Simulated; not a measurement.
# Ni2Sb4, a composed functional: a self-consistent calculation at fixed positions

Program: an electronic-structure code (development build), plane waves with its own PAW datasets. The cell matches entry 9012553 of the Crystallography Open Database, at 1.017 times its volume per atom.

## Input

Lengths are in Å, energies in eV and positions fractional. Keys for the starting density, mixing and convergence are left out.

```yaml
crystal:
  lattice:
    - [5.211618, 0.0, 0.0]
    - [0.0, 6.352536, 0.0]
    - [0.0, 0.0, 3.862026]
  atoms:
    - { symbol: Ni, position: [0.0, 0.0, 0.0] }
    - { symbol: Ni, position: [0.5, 0.5, 0.5] }
    - { symbol: Sb, position: [0.2189, 0.3593, 0.0] }
    - { symbol: Sb, position: [0.7811, 0.6407, 0.0] }
    - { symbol: Sb, position: [0.7189, 0.1407, 0.5] }
    - { symbol: Sb, position: [0.2811, 0.8593, 0.5] }
kpoints:
  mp_grid: { grid: [4, 3, 5], shift: [0.5, 0.0, 0.5] }
magnetization:
  spin_polarized: false
scf:
  occupations: { method: fermi_dirac, width: 0.0778 }
  lower_state_search: "off"
hamiltonian:
  pseudopotentials: { kind: paw }
  xc:
    exchange: { pbe: { weight: 1.0, kappa: 0.961, mu: 0.1471 } }
    correlation: pbesol
basis:
  ecutwfc: 420
```

## Result

- Free energy: -37357.8116 eV per cell, -6226.3019 eV per atom (its zero depends on the PAW datasets)
- Energy extrapolated to zero smearing: -37357.7801 eV per cell
- Valence electrons: 96
- k-points at the start of the run: 12
- Spin: not polarised

Electrons near each atom are the smooth valence density's integral over a sphere (radii in Å: Ni 1.38, Sb 1.40). The spheres may overlap, only waves up to 11 Å⁻¹ are summed, and the values aren't ionic charges.

| Atom | Electrons |
|---|---|
| Ni 1 | 17.88 |
| Ni 2 | 17.88 |
| Sb 3 | 13.16 |
| Sb 4 | 13.16 |
| Sb 5 | 13.16 |
| Sb 6 | 13.16 |

Long-wave Fourier components of the smooth valence density, as its integral over the cell times exp(-iG·r), in electrons:

| h k l | d, Å | Re | Im |
|---|---|---|---|
| 1 1 0 | 4.029 | 25.2 | 0.00 |
| 1 -1 0 | 4.029 | 25.2 | 0.00 |
| 0 1 1 | 3.300 | 4.29 | 0.00 |
| 0 1 -1 | 3.300 | 4.29 | 0.00 |
| 0 2 0 | 3.176 | 20.8 | 0.00 |
| 1 0 1 | 3.103 | 34.8 | 0.00 |
| 1 0 -1 | 3.103 | 34.8 | 0.00 |
| 1 1 1 | 2.788 | -25.2 | 0.00 |
| 1 1 -1 | 2.788 | -25.2 | 0.00 |
| 1 -1 1 | 2.788 | 25.2 | 0.00 |
| 1 -1 -1 | 2.788 | 25.2 | 0.00 |
| 1 2 0 | 2.712 | 31.1 | 0.00 |
| 1 -2 0 | 2.712 | -31.1 | 0.00 |
| 2 0 0 | 2.606 | -3.66 | 0.00 |

This state isn't known to be the ground state.
